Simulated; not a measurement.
# Zn4Ni4Cu8, revPBE: a self-consistent calculation at fixed positions

Program: an electronic-structure code (development build), plane waves with its own PAW datasets. The cell is a slab in vacuum. It was generated, and needn't be a real material.

## Input

Lengths are in Å, energies in eV and positions fractional. Keys for the starting density, mixing and convergence are left out.

```yaml
crystal:
  lattice:
    - [3.582871, 0.0, 0.0]
    - [-0.243004, 3.638415, 0.0]
    - [0.0, 0.0, 27.288372]
  atoms:
    - { symbol: Zn, position: [0.989457, 0.494772, 0.098234] }
    - { symbol: Zn, position: [0.043859, 0.495783, 0.232996] }
    - { symbol: Zn, position: [0.040571, 0.5002, 0.359091] }
    - { symbol: Zn, position: [0.028062, 0.45812, 0.497484] }
    - { symbol: Ni, position: [0.987575, 0.995585, 0.033689] }
    - { symbol: Ni, position: [0.03852, 0.004432, 0.162967] }
    - { symbol: Ni, position: [0.04463, 0.975354, 0.300063] }
    - { symbol: Ni, position: [0.06265, 0.961624, 0.433305] }
    - { symbol: Cu, position: [0.500076, 0.501804, 0.03129] }
    - { symbol: Cu, position: [0.510798, 0.506239, 0.166399] }
    - { symbol: Cu, position: [0.559512, 0.482851, 0.300178] }
    - { symbol: Cu, position: [0.56303, 0.45552, 0.434347] }
    - { symbol: Cu, position: [0.520914, 0.008935, 0.10232] }
    - { symbol: Cu, position: [0.516073, 0.998356, 0.228699] }
    - { symbol: Cu, position: [0.52856, 0.977049, 0.363928] }
    - { symbol: Cu, position: [0.557629, 0.982654, 0.498807] }
kpoints:
  mp_grid: { grid: [5, 5, 1], shift: [0.0, 0.5, 0.0] }
magnetization:
  spin_polarized: false
scf:
  occupations: { method: fermi_dirac, width: 0.0995 }
  lower_state_search: "off"
hamiltonian:
  pseudopotentials: { kind: paw }
  xc: revpbe
basis:
  ecutwfc: 420
```

## Result

- Free energy: -89694.1681 eV per cell, -5605.8855 eV per atom (its zero depends on the PAW datasets)
- Energy extrapolated to zero smearing: -89694.0533 eV per cell
- Valence electrons: 272
- k-points at the start of the run: 13
- Spin: not polarised

Electrons near each atom are the smooth valence density's integral over a sphere (radii in Å: Zn 1.40, Ni 1.38, Cu 1.40). The spheres may overlap, only waves up to 11 Å⁻¹ are summed, and the values aren't ionic charges.

| Atom | Electrons |
|---|---|
| Zn 1 | 11.72 |
| Zn 2 | 11.66 |
| Zn 3 | 11.70 |
| Zn 4 | 11.46 |
| Ni 5 | 17.49 |
| Ni 6 | 17.87 |
| Ni 7 | 17.88 |
| Ni 8 | 17.76 |
| Cu 9 | 18.52 |
| Cu 10 | 18.94 |
| Cu 11 | 18.93 |
| Cu 12 | 18.82 |
| Cu 13 | 18.90 |
| Cu 14 | 18.84 |
| Cu 15 | 18.87 |
| Cu 16 | 18.60 |

Long-wave Fourier components of the smooth valence density, as its integral over the cell times exp(-iG·r), in electrons:

| h k l | d, Å | Re | Im |
|---|---|---|---|
| 0 0 1 | 27.288 | -12.4 | -162 |
| 0 0 2 | 13.644 | 16.2 | -3.82 |
| 0 0 3 | 9.096 | -13.5 | -51.6 |
| 0 0 4 | 6.822 | 15.7 | -5.36 |
| 0 0 5 | 5.458 | -14.0 | -25.7 |
| 0 0 6 | 4.548 | 26.0 | -1.23 |
| 0 0 7 | 3.898 | 0.77 | -37.5 |
| 0 1 0 | 3.638 | 22.2 | 0.88 |
| 0 1 1 | 3.607 | -3.56 | -13.3 |
| 0 1 -1 | 3.607 | -6.51 | 12.3 |
| 1 0 0 | 3.575 | -28.6 | 6.85 |
| 1 0 1 | 3.545 | 4.28 | 13.9 |
| 1 0 -1 | 3.545 | 2.67 | -20.4 |
| 0 1 2 | 3.516 | -1.00 | -4.71 |

This state isn't known to be the ground state.
